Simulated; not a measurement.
# IrMn3N, a composed functional: a self-consistent calculation at fixed positions

Program: an electronic-structure code (development build), plane waves with its own PAW datasets. The cell is strained, with displaced atoms. It was generated, and needn't be a real material.

## Input

Lengths are in Å, energies in eV and positions fractional. Keys for the starting density, mixing and convergence are left out.

```yaml
crystal:
  lattice:
    - [3.946522, -0.007237, -0.016628]
    - [-0.007237, 3.981231, -0.038389]
    - [-0.016628, -0.038389, 3.884359]
  atoms:
    - { symbol: Ir, position: [0.981829, 0.003374, 0.993488], spin: 1.0 }
    - { symbol: Mn, position: [0.992337, 0.491688, 0.498694], spin: 4.5 }
    - { symbol: Mn, position: [0.531207, 0.00552, 0.523139], spin: 4.5 }
    - { symbol: Mn, position: [0.533924, 0.479242, 0.993749], spin: 4.5 }
    - { symbol: "N", position: [0.490864, 0.510792, 0.487937] }
kpoints:
  mp_grid: { grid: [5, 5, 5], shift: [0, 0, 0] }
magnetization:
  spin_polarized: true
scf:
  occupations: { method: gaussian, width: 0.0105 }
hamiltonian:
  pseudopotentials: { kind: paw }
  xc:
    exchange: pbe
    correlation: pbe
    exx: { coeff: 0.49, omega: 0.276 }
basis:
  ecutwfc: 420
```

## Result

- Free energy: -24017.7915 eV per cell, -4803.5583 eV per atom (its zero depends on the PAW datasets)
- Energy extrapolated to zero smearing: -24017.7915 eV per cell
- Valence electrons: 67
- k-points at the start of the run: 63
- Spin: collinear
- Total spin moment of the cell: about 4.1 μB

Electrons near each atom are the smooth valence density's integral over a sphere (radii in Å: Ir 1.40, Mn 1.40, N 1.02). The spheres may overlap, only waves up to 11 Å⁻¹ are summed, and the values aren't ionic charges. The spin moments are the program's own, from other spheres that don't overlap.

| Atom | Electrons | Spin moment, μB |
|---|---|---|
| Ir 1 | 16.21 | 0.13 |
| Mn 2 | 14.78 | -3.71 |
| Mn 3 | 14.76 | 3.72 |
| Mn 4 | 14.87 | 3.59 |
| N 5 | 5.25 | -0.09 |

Long-wave Fourier components of the smooth valence density, as its integral over the cell times exp(-iG·r), in electrons:

| h k l | d, Å | Re | Im |
|---|---|---|---|
| 0 1 0 | 3.981 | -3.24 | -2.60 |
| 1 0 0 | 3.946 | -2.98 | 6.65 |
| 0 0 1 | 3.884 | -3.26 | 2.30 |
| 1 -1 0 | 2.808 | 2.10 | 0.03 |
| 0 1 -1 | 2.807 | 2.76 | -2.67 |
| 1 1 0 | 2.797 | 2.89 | 1.30 |
| 1 0 -1 | 2.780 | 2.91 | 2.20 |
| 1 0 1 | 2.756 | 2.02 | -0.24 |
| 0 1 1 | 2.753 | 2.86 | 0.90 |
| 1 1 -1 | 2.291 | 29.9 | -0.39 |
| 1 -1 1 | 2.284 | 29.1 | -4.34 |
| 1 -1 -1 | 2.267 | 29.1 | -2.85 |
| 1 1 1 | 2.249 | 28.8 | -1.77 |
| 0 2 0 | 1.990 | 29.9 | 1.65 |

This state isn't known to be the ground state.
